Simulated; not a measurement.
# K4Zr2, a composed functional: a self-consistent calculation at fixed positions

Program: an electronic-structure code (development build), plane waves with its own PAW datasets. The cell is a known structure type with other elements put in, then strained and with its atoms displaced. It was generated, and needn't be a real material.

## Input

Lengths are in Å, energies in eV and positions fractional. Keys for the starting density, mixing and convergence are left out.

```yaml
crystal:
  lattice:
    - [-0.07416, 4.904131, -0.025391]
    - [5.096366, -0.07416, 0.081647]
    - [2.372956, 2.457946, -8.606036]
  atoms:
    - { symbol: K, position: [0.55434, 0.023063, 0.008675] }
    - { symbol: K, position: [0.992979, 0.485783, 0.986805] }
    - { symbol: K, position: [0.37354, 0.37177, 0.337365] }
    - { symbol: K, position: [0.620296, 0.696863, 0.657932] }
    - { symbol: Zr, position: [0.155646, 0.161573, 0.692136] }
    - { symbol: Zr, position: [0.86596, 0.819905, 0.25081] }
kpoints:
  mp_grid: { grid: [4, 4, 2], shift: [0.5, 0.0, 0.5] }
magnetization:
  spin_polarized: false
scf:
  occupations: { method: fermi_dirac, width: 0.0216 }
  lower_state_search: "off"
hamiltonian:
  pseudopotentials: { kind: paw }
  xc: { exchange: { b88: 0.12, slater: 0.88 }, correlation: pbe }
basis:
  ecutwfc: 420
```

## Result

- Free energy: -14029.5596 eV per cell, -2338.2599 eV per atom (its zero depends on the PAW datasets)
- Energy extrapolated to zero smearing: -14029.5490 eV per cell
- Valence electrons: 60
- k-points at the start of the run: 16
- Spin: not polarised

Electrons near each atom are the smooth valence density's integral over a sphere (radii in Å: K 1.40, Zr 1.40). The spheres may overlap, only waves up to 11 Å⁻¹ are summed, and the values aren't ionic charges.

| Atom | Electrons |
|---|---|
| K 1 | 7.94 |
| K 2 | 7.93 |
| K 3 | 7.92 |
| K 4 | 7.89 |
| Zr 5 | 9.79 |
| Zr 6 | 9.84 |

Long-wave Fourier components of the smooth valence density, as its integral over the cell times exp(-iG·r), in electrons:

| h k l | d, Å | Re | Im |
|---|---|---|---|
| 0 0 1 | 8.630 | 3.64 | -0.62 |
| 0 1 0 | 4.927 | 1.40 | 0.44 |
| 0 1 1 | 4.843 | 7.35 | 1.87 |
| 1 0 1 | 4.728 | 9.07 | 4.62 |
| 1 0 0 | 4.704 | 1.37 | 1.66 |
| 0 0 2 | 4.315 | -6.95 | -5.10 |
| 0 1 -1 | 3.875 | -2.17 | -1.63 |
| 0 1 2 | 3.755 | 1.70 | -9.53 |
| 1 0 2 | 3.749 | -0.13 | 0.79 |
| 1 0 -1 | 3.714 | -0.50 | 4.56 |
| 1 -1 0 | 3.585 | 12.9 | 2.19 |
| 1 1 1 | 3.481 | 12.9 | 2.00 |
| 1 -1 1 | 3.346 | -22.6 | -1.02 |
| 1 -1 -1 | 3.277 | -14.1 | 0.80 |

This state isn't known to be the ground state.
